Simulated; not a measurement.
# Sb6Be, PBE0: a self-consistent calculation at fixed positions

Program: an electronic-structure code (development build), plane waves with its own PAW datasets. The cell is a known structure type with other elements put in, then strained and with its atoms displaced. It was generated, and needn't be a real material.

## Input

Lengths are in Å, energies in eV and positions fractional. Keys for the starting density, mixing and convergence are left out.

```yaml
crystal:
  lattice:
    - [5.285378, 0.163319, -0.013269]
    - [-2.501251, 4.679482, 0.06892]
    - [-0.114185, -3.066269, 8.225375]
  atoms:
    - { symbol: Sb, position: [0.080077, 0.156379, 0.239374] }
    - { symbol: Sb, position: [0.933704, 0.847367, 0.763987] }
    - { symbol: Sb, position: [0.3888, 0.749383, 0.126887] }
    - { symbol: Sb, position: [0.614132, 0.251501, 0.870894] }
    - { symbol: Sb, position: [0.212418, 0.419899, 0.632197] }
    - { symbol: Sb, position: [0.801842, 0.597795, 0.373105] }
    - { symbol: Be, position: [0.003183, 0.998835, 0.998418] }
kpoints:
  mp_grid: { grid: [3, 3, 1], shift: [0, 0, 0] }
magnetization:
  spin_polarized: false
scf:
  occupations: { method: methfessel_paxton, width: 0.0757 }
hamiltonian:
  pseudopotentials: { kind: paw }
  xc: pbe0
basis:
  ecutwfc: 420
```

## Result

The hybrid ran on the mesh above. Its free energy and density were then corrected to a 4×4×2 mesh, by adding the change that a PBE run showed between the two meshes.

- Free energy: -39013.9195 eV per cell, -5573.4171 eV per atom (its zero depends on the PAW datasets)
- Valence electrons: 92
- k-points at the start of the run: 5
- Spin: not polarised

Electrons near each atom are the smooth valence density's integral over a sphere (radii in Å: Sb 1.40, Be 1.31). The spheres may overlap, only waves up to 11 Å⁻¹ are summed, and the values aren't ionic charges.

| Atom | Electrons |
|---|---|
| Sb 1 | 13.18 |
| Sb 2 | 13.21 |
| Sb 3 | 12.85 |
| Sb 4 | 12.85 |
| Sb 5 | 12.83 |
| Sb 6 | 12.83 |
| Be 7 | 2.69 |

Long-wave Fourier components of the smooth valence density, as its integral over the cell times exp(-iG·r), in electrons:

| h k l | d, Å | Re | Im |
|---|---|---|---|
| 0 0 1 | 8.265 | 4.04 | 0.44 |
| 1 0 0 | 4.660 | 10.8 | -1.06 |
| 0 1 -1 | 4.646 | 9.10 | -0.04 |
| 0 1 0 | 4.478 | -5.37 | 0.93 |
| 1 -1 0 | 4.442 | 12.6 | -0.49 |
| 1 0 -1 | 4.415 | -8.68 | 0.17 |
| 1 -1 1 | 4.206 | -3.94 | -0.43 |
| 0 0 2 | 4.132 | -22.6 | 0.52 |
| 1 0 1 | 3.778 | -17.0 | -0.19 |
| 0 1 -2 | 3.725 | -16.7 | -0.01 |
| 1 -1 -1 | 3.673 | -17.7 | 0.70 |
| 0 1 1 | 3.478 | 18.5 | -0.96 |
| 1 0 -2 | 3.413 | 16.3 | -0.20 |
| 1 -1 2 | 3.304 | 18.6 | 0.50 |

This state isn't known to be the ground state.
